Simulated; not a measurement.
# F8V2, PBE: a self-consistent calculation at fixed positions

Program: an electronic-structure code (development build), plane waves with its own PAW datasets. The cell is a slab in vacuum. It was generated, and needn't be a real material.

## Input

Lengths are in Å, energies in eV and positions fractional. Keys for the starting density, mixing and convergence are left out.

```yaml
crystal:
  lattice:
    - [5.311671, 0.0, 0.0]
    - [-0.032656, 5.167543, 0.0]
    - [0.0, 0.0, 21.02095809]
  atoms:
    - { symbol: F, position: [0.433219, 0.311573, 0.42000213] }
    - { symbol: F, position: [0.929381, 0.537222, 0.44774733] }
    - { symbol: F, position: [0.600019, 0.246212, 0.56892095] }
    - { symbol: F, position: [0.107663, 0.065045, 0.53018893] }
    - { symbol: V, position: [0.046909, 0.806599, 0.47869468] }
    - { symbol: V, position: [0.514552, 0.543677, 0.59564165] }
    - { symbol: F, position: [0.279845, 0.644329, 0.52158479] }
    - { symbol: F, position: [0.815302, 0.694913, 0.55366177] }
    - { symbol: F, position: [0.705014, 0.929655, 0.44672544] }
    - { symbol: F, position: [0.196537, 0.852115, 0.40435835] }
kpoints:
  mp_grid: { grid: [4, 4, 1], shift: [0.0, 0.0, 0.0] }
magnetization:
  spin_polarized: false
scf:
  occupations: { method: gaussian, width: 0.0255 }
  lower_state_search: "off"
hamiltonian:
  pseudopotentials: { kind: paw }
  xc: pbe
efield:
  axis: 3
  dipole_correction: true
  amplitude: 0.093
basis:
  ecutwfc: 420
```

## Result

- Free energy: -12286.9781 eV per cell, -1228.6978 eV per atom (its zero depends on the PAW datasets)
- Energy extrapolated to zero smearing: -12286.9703 eV per cell
- Valence electrons: 82
- k-points at the start of the run: 10
- Spin: not polarised

Electrons near each atom are the smooth valence density's integral over a sphere (radii in Å: F 0.96, V 1.40). The spheres may overlap, only waves up to 11 Å⁻¹ are summed, and the values aren't ionic charges.

| Atom | Electrons |
|---|---|
| F 1 | 6.40 |
| F 2 | 6.71 |
| F 3 | 6.68 |
| F 4 | 6.71 |
| V 5 | 14.60 |
| V 6 | 12.55 |
| F 7 | 6.76 |
| F 8 | 6.69 |
| F 9 | 6.55 |
| F 10 | 6.60 |

Long-wave Fourier components of the smooth valence density, as its integral over the cell times exp(-iG·r), in electrons:

| h k l | d, Å | Re | Im |
|---|---|---|---|
| 0 0 1 | 21.021 | -75.0 | 0.94 |
| 0 0 2 | 10.511 | 56.1 | -1.16 |
| 0 0 3 | 7.007 | -31.4 | 0.57 |
| 1 0 0 | 5.312 | 0.82 | -2.30 |
| 0 0 4 | 5.255 | 7.58 | 0.38 |
| 0 1 0 | 5.168 | -5.63 | 18.1 |
| 1 0 1 | 5.150 | -7.71 | -5.31 |
| 1 0 -1 | 5.150 | 1.68 | 9.52 |
| 0 1 1 | 5.018 | 5.72 | -24.4 |
| 0 1 -1 | 5.018 | 2.57 | -10.1 |
| 1 0 2 | 4.741 | 16.0 | 10.5 |
| 1 0 -2 | 4.741 | 1.23 | -14.0 |
| 0 1 2 | 4.637 | -3.27 | 26.5 |
| 0 1 -2 | 4.637 | 2.57 | 3.57 |

This state isn't known to be the ground state.
